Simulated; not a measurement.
# Co6S4Sn3, r2SCAN: a self-consistent calculation at fixed positions

Program: an electronic-structure code (development build), plane waves with its own PAW datasets. The cell is a crystal's, with a point defect. It was generated, and needn't be a real material.

## Input

Lengths are in Å, energies in eV and positions fractional. Keys for the starting density, mixing and convergence are left out.

```yaml
crystal:
  lattice:
    - [5.309936, 3.252319, -4.303707]
    - [-2.614449, 4.757186, -0.036132]
    - [2.762967, 1.637402, 4.443877]
  atoms:
    - { symbol: Co, position: [0.253716, 0.263318, 0.793109], spin: 3.0 }
    - { symbol: Co, position: [0.743001, 0.724737, 0.256215], spin: -3.0 }
    - { symbol: Co, position: [0.011254, 0.020172, 0.516306], spin: -3.0 }
    - { symbol: Co, position: [0.487671, 0.496236, 0.999809], spin: 3.0 }
    - { symbol: Co, position: [0.22388, 0.744049, 0.751612], spin: 3.0 }
    - { symbol: Co, position: [0.76644, 0.218719, 0.227684], spin: -3.0 }
    - { symbol: S, position: [0.236006, 0.486358, 0.101482] }
    - { symbol: S, position: [0.736613, 0.023513, 0.582206] }
    - { symbol: S, position: [0.270316, 0.004237, 0.412956] }
    - { symbol: S, position: [0.792643, 0.522643, 0.947573] }
    - { symbol: Sn, position: [0.982003, 0.510313, 0.491839] }
    - { symbol: Sn, position: [0.493974, 0.060845, 0.044382] }
    - { symbol: Sn, position: [0.501236, 0.491545, 0.494029] }
kpoints:
  mp_grid: { grid: [3, 4, 4], shift: [0.5, 0.5, 0.0] }
magnetization:
  spin_polarized: true
scf:
  occupations: { method: fermi_dirac, width: 0.0136 }
hamiltonian:
  pseudopotentials: { kind: paw }
  xc: r2scan
total_charge: -1
basis:
  ecutwfc: 500
```

## Result

- Free energy: -52516.2767 eV per cell, -4039.7136 eV per atom (its zero depends on the PAW datasets)
- Energy extrapolated to zero smearing: -52516.2754 eV per cell
- Valence electrons: 169
- k-points at the start of the run: 24
- Spin: collinear
- Total spin moment of the cell: about -7.2 μB

Electrons near each atom are the smooth valence density's integral over a sphere (radii in Å: Co 1.39, S 1.32, Sn 1.40). The spheres may overlap, only waves up to 11 Å⁻¹ are summed, and the values aren't ionic charges. The spin moments are the program's own, from other spheres that don't overlap.

| Atom | Electrons | Spin moment, μB |
|---|---|---|
| Co 1 | 16.90 | -1.43 |
| Co 2 | 17.09 | -0.95 |
| Co 3 | 17.21 | -1.38 |
| Co 4 | 17.41 | -0.61 |
| Co 5 | 16.58 | -1.72 |
| Co 6 | 16.91 | -1.47 |
| S 7 | 5.89 | -0.01 |
| S 8 | 5.57 | -0.01 |
| S 9 | 5.64 | -0.04 |
| S 10 | 5.64 | -0.02 |
| Sn 11 | 12.33 | 0.03 |
| Sn 12 | 12.46 | 0.02 |
| Sn 13 | 12.26 | 0.03 |

Long-wave Fourier components of the smooth valence density, as its integral over the cell times exp(-iG·r), in electrons:

| h k l | d, Å | Re | Im |
|---|---|---|---|
| 1 0 0 | 7.561 | -8.69 | -1.32 |
| 0 0 1 | 5.481 | -5.82 | -4.41 |
| 0 1 0 | 5.423 | -13.7 | -6.82 |
| 1 1 0 | 4.497 | 16.3 | 5.42 |
| 1 0 1 | 4.482 | 12.8 | 1.72 |
| 1 0 -1 | 4.395 | -86.6 | -9.61 |
| 1 -1 0 | 4.321 | 18.6 | -3.53 |
| 0 1 1 | 3.880 | -13.3 | -9.01 |
| 0 1 -1 | 3.831 | -10.9 | -6.02 |
| 2 0 0 | 3.780 | -11.8 | 2.20 |
| 1 1 1 | 3.516 | -15.5 | 11.8 |
| 1 1 -1 | 3.439 | -5.43 | 3.14 |
| 1 -1 1 | 3.396 | -4.38 | 1.32 |
| 1 -1 -1 | 3.391 | -7.92 | -3.44 |

This state isn't known to be the ground state.
